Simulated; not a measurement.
# V2O2, r2SCAN: a self-consistent calculation at fixed positions

Program: an electronic-structure code (development build), plane waves with its own PAW datasets. The cell is a known structure type with other elements put in, at an estimated volume. It was generated, and needn't be a real material.

## Input

Lengths are in Å, energies in eV and positions fractional. Keys for the starting density, mixing and convergence are left out.

```yaml
crystal:
  lattice:
    - [4.45937115, 2.22968558, 2.22968558]
    - [2.22968558, 4.45937115, 2.22968558]
    - [2.22968558, 2.22968558, 4.45937115]
  atoms:
    - { symbol: V, position: [0.0, 0.0, 0.0], spin: 3.0 }
    - { symbol: V, position: [0.5, 0.5, 0.5], spin: -3.0 }
    - { symbol: O, position: [0.25, 0.25, 0.25] }
    - { symbol: O, position: [0.75, 0.75, 0.75] }
kpoints:
  mp_grid: { grid: [7, 7, 7], shift: [0.5, 0.5, 0.5] }
magnetization:
  spin_polarized: true
scf:
  occupations: { method: fermi_dirac }
hamiltonian:
  pseudopotentials: { kind: paw }
  xc: r2scan
basis:
  ecutwfc: 500
```

## Result

- Free energy: -6974.5291 eV per cell, -1743.6323 eV per atom (its zero depends on the PAW datasets)
- Energy extrapolated to zero smearing: -6974.5289 eV per cell
- Valence electrons: 38
- k-points at the start of the run: 44
- Spin: collinear
- Total spin moment of the cell: about 0.0 μB

Electrons near each atom are the smooth valence density's integral over a sphere (radii in Å: V 1.40, O 0.95). The spheres may overlap, only waves up to 11 Å⁻¹ are summed, and the values aren't ionic charges. The spin moments are the program's own, from other spheres that don't overlap.

| Atom | Electrons | Spin moment, μB |
|---|---|---|
| V 1 | 12.09 | 2.27 |
| V 2 | 12.09 | -2.27 |
| O 3 | 5.72 | 0.00 |
| O 4 | 5.72 | 0.00 |

Long-wave Fourier components of the smooth valence density, as its integral over the cell times exp(-iG·r), in electrons:

| h k l | d, Å | Re | Im |
|---|---|---|---|
| 2 2 2 | 2.575 | 6.95 | 0.00 |
| 1 0 1 | 2.575 | 6.93 | 0.00 |
| 1 1 0 | 2.575 | 6.93 | 0.00 |
| 0 1 1 | 2.575 | 6.93 | 0.00 |
| 1 1 2 | 2.230 | 20.0 | 0.00 |
| 1 2 1 | 2.230 | 20.0 | 0.00 |
| 2 1 1 | 2.230 | 20.0 | 0.00 |
| 3 3 2 | 1.577 | 12.4 | 0.00 |
| 2 3 3 | 1.577 | 12.4 | 0.00 |
| 3 2 3 | 1.577 | 12.4 | 0.00 |
| 0 1 -1 | 1.577 | 12.3 | 0.00 |
| 1 0 -1 | 1.577 | 12.3 | 0.00 |
| 1 -1 0 | 1.577 | 12.3 | 0.00 |
| 3 4 3 | 1.345 | 3.36 | 0.00 |

This state isn't known to be the ground state.
